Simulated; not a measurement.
# Bi2IO4, PBE: a self-consistent calculation at fixed positions

Program: an electronic-structure code (development build), plane waves with its own PAW datasets. The cell is a crystal's, with a point defect. It was generated, and needn't be a real material.

## Input

Lengths are in Å, energies in eV and positions fractional. Keys for the starting density, mixing and convergence are left out.

```yaml
crystal:
  lattice:
    - [4.121841, 0.050482, -0.001517]
    - [0.050482, 4.060821, 0.007125]
    - [-0.003682, 0.017294, 9.764459]
  atoms:
    - { symbol: Bi, position: [0.521198, 0.504551, 0.741204] }
    - { symbol: Bi, position: [0.474473, 0.517729, 0.246682] }
    - { symbol: I, position: [0.993435, 0.988053, 0.503782] }
    - { symbol: O, position: [0.536468, 0.001749, 0.838807] }
    - { symbol: O, position: [0.017754, 0.502197, 0.833816] }
    - { symbol: O, position: [0.53662, 0.027307, 0.138463] }
    - { symbol: O, position: [0.012339, 0.465218, 0.139281] }
kpoints:
  mp_grid: { grid: [5, 5, 2], shift: [0.5, 0.0, 0.0] }
magnetization:
  spin_polarized: false
scf:
  occupations: { method: fermi_dirac, width: 0.0341 }
  lower_state_search: "off"
hamiltonian:
  pseudopotentials: { kind: paw }
  xc: pbe
basis:
  ecutwfc: 420
```

## Result

- Free energy: -34566.7892 eV per cell, -4938.1127 eV per atom (its zero depends on the PAW datasets)
- Energy extrapolated to zero smearing: -34566.7699 eV per cell
- Valence electrons: 71
- k-points at the start of the run: 26
- Spin: not polarised

Electrons near each atom are the smooth valence density's integral over a sphere (radii in Å: Bi 1.40, I 1.40, O 0.95). The spheres may overlap, only waves up to 11 Å⁻¹ are summed, and the values aren't ionic charges.

| Atom | Electrons |
|---|---|
| Bi 1 | 12.63 |
| Bi 2 | 12.59 |
| I 3 | 15.05 |
| O 4 | 5.41 |
| O 5 | 5.41 |
| O 6 | 5.37 |
| O 7 | 5.37 |

Long-wave Fourier components of the smooth valence density, as its integral over the cell times exp(-iG·r), in electrons:

| h k l | d, Å | Re | Im |
|---|---|---|---|
| 0 0 1 | 9.764 | -2.81 | 1.44 |
| 0 0 2 | 4.882 | -15.4 | -3.42 |
| 1 0 0 | 4.121 | -6.98 | 1.62 |
| 0 1 0 | 4.060 | -7.24 | 0.37 |
| 1 0 -1 | 3.798 | -8.84 | -0.17 |
| 1 0 1 | 3.796 | -14.2 | 0.53 |
| 0 1 1 | 3.753 | -11.9 | -1.96 |
| 0 1 -1 | 3.744 | -10.5 | -2.31 |
| 0 0 3 | 3.255 | -26.9 | -3.21 |
| 1 0 -2 | 3.150 | 26.1 | -0.30 |
| 1 0 2 | 3.148 | 26.6 | 0.92 |
| 0 1 2 | 3.127 | 25.3 | 0.81 |
| 0 1 -2 | 3.116 | 28.5 | -0.90 |
| 1 1 0 | 2.929 | 8.13 | 2.95 |

This state isn't known to be the ground state.
